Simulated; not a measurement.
# F2P4S2Rb2, HSE06: a self-consistent calculation at fixed positions

Program: an electronic-structure code (development build), plane waves with its own PAW datasets. The cell is a known structure type with other elements put in, at an estimated volume. It was generated, and needn't be a real material.

## Input

Lengths are in Å, energies in eV and positions fractional. Keys for the starting density, mixing and convergence are left out.

```yaml
crystal:
  lattice:
    - [7.640278, 0.0, 0.0]
    - [0.0, 6.276709, 0.0]
    - [-1.500784, 0.0, 4.945877]
  atoms:
    - { symbol: F, position: [0.8754, 0.25, 0.7676] }
    - { symbol: F, position: [0.1246, 0.75, 0.2324] }
    - { symbol: P, position: [0.6963, 0.0418, 0.3311] }
    - { symbol: P, position: [0.3037, 0.5418, 0.6689] }
    - { symbol: P, position: [0.3037, 0.9582, 0.6689] }
    - { symbol: P, position: [0.6963, 0.4582, 0.3311] }
    - { symbol: S, position: [0.83, 0.25, 0.4204] }
    - { symbol: S, position: [0.17, 0.75, 0.5796] }
    - { symbol: Rb, position: [0.28592, 0.25, 0.1555] }
    - { symbol: Rb, position: [0.71408, 0.75, 0.8445] }
kpoints:
  mp_grid: { grid: [2, 2, 2], shift: [0, 0, 0] }
magnetization:
  spin_polarized: false
scf:
  occupations: { method: fermi_dirac, width: 0.0207 }
hamiltonian:
  pseudopotentials: { kind: paw }
  xc: hse06
basis:
  ecutwfc: 420
```

## Result

The hybrid ran on the mesh above. Its free energy and density were then corrected to a 3×3×4 mesh, by adding the change that a PBE run showed between the two meshes.

- Free energy: -12968.6892 eV per cell, -1296.8689 eV per atom (its zero depends on the PAW datasets)
- Valence electrons: 64
- k-points at the start of the run: 8
- Spin: not polarised

Electrons near each atom are the smooth valence density's integral over a sphere (radii in Å: F 0.96, P 1.39, S 1.32, Rb 1.40). The spheres may overlap, only waves up to 11 Å⁻¹ are summed, and the values aren't ionic charges.

| Atom | Electrons |
|---|---|
| F 1 | 6.78 |
| F 2 | 6.78 |
| P 3 | 5.41 |
| P 4 | 5.41 |
| P 5 | 5.41 |
| P 6 | 5.41 |
| S 7 | 7.23 |
| S 8 | 7.23 |
| Rb 9 | 7.51 |
| Rb 10 | 7.51 |

Long-wave Fourier components of the smooth valence density, as its integral over the cell times exp(-iG·r), in electrons:

| h k l | d, Å | Re | Im |
|---|---|---|---|
| 1 0 0 | 7.311 | 5.50 | 0.00 |
| 0 0 1 | 4.946 | -5.55 | 0.00 |
| 1 0 -1 | 4.793 | 2.63 | 0.00 |
| 1 1 0 | 4.762 | 7.49 | 0.00 |
| 1 -1 0 | 4.762 | -7.49 | 0.00 |
| 0 1 1 | 3.885 | -3.04 | 0.00 |
| 0 1 -1 | 3.885 | 3.04 | 0.00 |
| 1 1 -1 | 3.809 | -21.2 | 0.00 |
| 1 -1 -1 | 3.809 | 21.2 | 0.00 |
| 2 0 0 | 3.655 | -20.8 | 0.00 |
| 1 0 1 | 3.636 | -6.85 | 0.00 |
| 2 0 -1 | 3.459 | 11.7 | 0.00 |
| 2 1 0 | 3.159 | 18.3 | 0.00 |
| 2 -1 0 | 3.159 | -18.3 | 0.00 |

This state isn't known to be the ground state.
